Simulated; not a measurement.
# Cs4Pt6Si4, PBE: a self-consistent calculation at fixed positions

Program: an electronic-structure code (development build), plane waves with its own PAW datasets. The cell is a known structure type with other elements put in, at an estimated volume. It was generated, and needn't be a real material.

## Input

Lengths are in Å, energies in eV and positions fractional. Keys for the starting density, mixing and convergence are left out.

```yaml
crystal:
  lattice:
    - [7.330772, 0.0, 0.0]
    - [0.0, 10.022886, 0.0]
    - [0.0, 0.0, 4.656093]
  atoms:
    - { symbol: Cs, position: [0.391, 0.16984, 0.0] }
    - { symbol: Cs, position: [0.609, 0.83016, 0.0] }
    - { symbol: Cs, position: [0.891, 0.33016, 0.0] }
    - { symbol: Cs, position: [0.109, 0.66984, 0.0] }
    - { symbol: Pt, position: [0.19141, 0.41333, 0.5] }
    - { symbol: Pt, position: [0.80859, 0.58667, 0.5] }
    - { symbol: Pt, position: [0.69141, 0.08667, 0.5] }
    - { symbol: Pt, position: [0.30859, 0.91333, 0.5] }
    - { symbol: Pt, position: [0.0, 0.0, 0.0] }
    - { symbol: Pt, position: [0.5, 0.5, 0.0] }
    - { symbol: Si, position: [0.0753, 0.1501, 0.5] }
    - { symbol: Si, position: [0.9247, 0.8499, 0.5] }
    - { symbol: Si, position: [0.5753, 0.3499, 0.5] }
    - { symbol: Si, position: [0.4247, 0.6501, 0.5] }
kpoints:
  mp_grid: { grid: [3, 2, 4], shift: [0.5, 0.5, 0.5] }
magnetization:
  spin_polarized: false
scf:
  occupations: { method: fermi_dirac }
  lower_state_search: "off"
hamiltonian:
  pseudopotentials: { kind: paw }
  xc: pbe
basis:
  ecutwfc: 420
```

## Result

- Free energy: -100359.5425 eV per cell, -7168.5387 eV per atom (its zero depends on the PAW datasets)
- Energy extrapolated to zero smearing: -100359.3898 eV per cell
- Valence electrons: 160
- k-points at the start of the run: 4
- Spin: not polarised

Electrons near each atom are the smooth valence density's integral over a sphere (radii in Å: Cs 1.40, Pt 1.40, Si 1.40). The spheres may overlap, only waves up to 11 Å⁻¹ are summed, and the values aren't ionic charges.

| Atom | Electrons |
|---|---|
| Cs 1 | 6.76 |
| Cs 2 | 6.76 |
| Cs 3 | 6.76 |
| Cs 4 | 6.76 |
| Pt 5 | 16.74 |
| Pt 6 | 16.74 |
| Pt 7 | 16.74 |
| Pt 8 | 16.74 |
| Pt 9 | 16.75 |
| Pt 10 | 16.75 |
| Si 11 | 2.93 |
| Si 12 | 2.93 |
| Si 13 | 2.93 |
| Si 14 | 2.93 |

Long-wave Fourier components of the smooth valence density, as its integral over the cell times exp(-iG·r), in electrons:

| h k l | d, Å | Re | Im |
|---|---|---|---|
| 1 1 0 | 5.917 | 8.14 | 0.00 |
| 1 -1 0 | 5.917 | 8.14 | 0.00 |
| 0 2 0 | 5.011 | 41.9 | 0.00 |
| 0 0 1 | 4.656 | -16.0 | 0.00 |
| 1 2 0 | 4.137 | 31.6 | 0.00 |
| 1 -2 0 | 4.137 | -31.6 | 0.00 |
| 2 0 0 | 3.665 | -5.46 | 0.00 |
| 1 1 1 | 3.659 | 31.6 | 0.00 |
| 1 1 -1 | 3.659 | 31.6 | 0.00 |
| 1 -1 1 | 3.659 | 31.6 | 0.00 |
| 1 -1 -1 | 3.659 | 31.6 | 0.00 |
| 2 1 0 | 3.442 | -7.61 | 0.00 |
| 2 -1 0 | 3.442 | 7.61 | 0.00 |
| 0 2 1 | 3.411 | -4.35 | 0.00 |

This state isn't known to be the ground state.
